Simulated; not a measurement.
# NiFe2Si, r2SCAN with spin-orbit coupling: a self-consistent calculation at fixed positions

Program: an electronic-structure code (development build), plane waves with its own PAW datasets. The cell is a known structure type with other elements put in, at an estimated volume. It was generated, and needn't be a real material.

## Input

Lengths are in Å, energies in eV and positions fractional. Keys for the starting density, mixing and convergence are left out.

```yaml
crystal:
  lattice:
    - [0.0, 2.788194, 2.788194]
    - [2.788194, 0.0, 2.788194]
    - [2.788194, 2.788194, 0.0]
  atoms:
    - { symbol: Ni, position: [0.0, 0.0, 0.0], spin: 2, spin_axis: [-0.33755, -0.64947, -0.68135] }
    - { symbol: Fe, position: [0.25, 0.25, 0.25], spin: 4, spin_axis: [-0.33755, -0.64947, -0.68135] }
    - { symbol: Fe, position: [0.75, 0.75, 0.75], spin: 4, spin_axis: [-0.33755, -0.64947, -0.68135] }
    - { symbol: Si, position: [0.5, 0.5, 0.5] }
kpoints:
  mp_grid: { grid: [6, 6, 6], shift: [0.0, 0.0, 0.0] }
magnetization:
  noncollinear: true
  spin_orbit: true
scf:
  occupations: { method: gaussian, width: 0.1635 }
hamiltonian:
  pseudopotentials: { kind: paw_fr }
  xc: r2scan
basis:
  ecutwfc: 500
```

## Result

- Free energy: -15452.2500 eV per cell, -3863.0625 eV per atom (its zero depends on the PAW datasets)
- Energy extrapolated to zero smearing: -15452.2246 eV per cell
- Valence electrons: 54
- k-points at the start of the run: 112
- Spin: spinor wavefunctions
- Total spin moment of the cell: about (-1.7, -3.2, -3.4) μB

Electrons near each atom are the smooth valence density's integral over a sphere (radii in Å: Ni 1.38, Fe 1.40, Si 1.40). The spheres may overlap, only waves up to 11 Å⁻¹ are summed, and the values aren't ionic charges. The spin moments are the program's own, under a smooth weight round each atom that overlaps its neighbours', so an atom can show some of a neighbour's spin and they needn't add up to the total.

| Atom | Electrons | Spin moment (x, y, z), μB |
|---|---|---|
| Ni 1 | 18.13 | -0.21, -0.40, -0.42 |
| Fe 2 | 16.15 | -0.75, -1.45, -1.52 |
| Fe 3 | 16.15 | -0.75, -1.45, -1.52 |
| Si 4 | 3.92 | 0.02, 0.03, 0.03 |

Long-wave Fourier components of the smooth valence density, as the integral over the cell of the density times exp(-iG·r), in electrons:

| h k l | d, Å | Re | Im |
|---|---|---|---|
| 0 0 1 | 3.220 | 12.8 | 0.00 |
| 0 1 0 | 3.220 | 12.8 | 0.00 |
| 1 0 0 | 3.220 | 12.8 | 0.00 |
| 1 1 1 | 3.220 | 12.8 | 0.00 |
| 0 1 1 | 2.788 | -7.93 | 0.00 |
| 1 0 1 | 2.788 | -7.93 | 0.00 |
| 1 1 0 | 2.788 | -7.93 | 0.00 |
| 0 1 -1 | 1.972 | 26.8 | 0.00 |
| 1 0 -1 | 1.972 | 26.8 | 0.00 |
| 1 1 2 | 1.972 | 26.8 | 0.00 |
| 1 2 1 | 1.972 | 26.8 | 0.00 |
| 1 -1 0 | 1.972 | 26.8 | 0.00 |
| 2 1 1 | 1.972 | 26.8 | 0.00 |
| 0 1 2 | 1.681 | 9.10 | 0.00 |

This state isn't known to be the ground state.
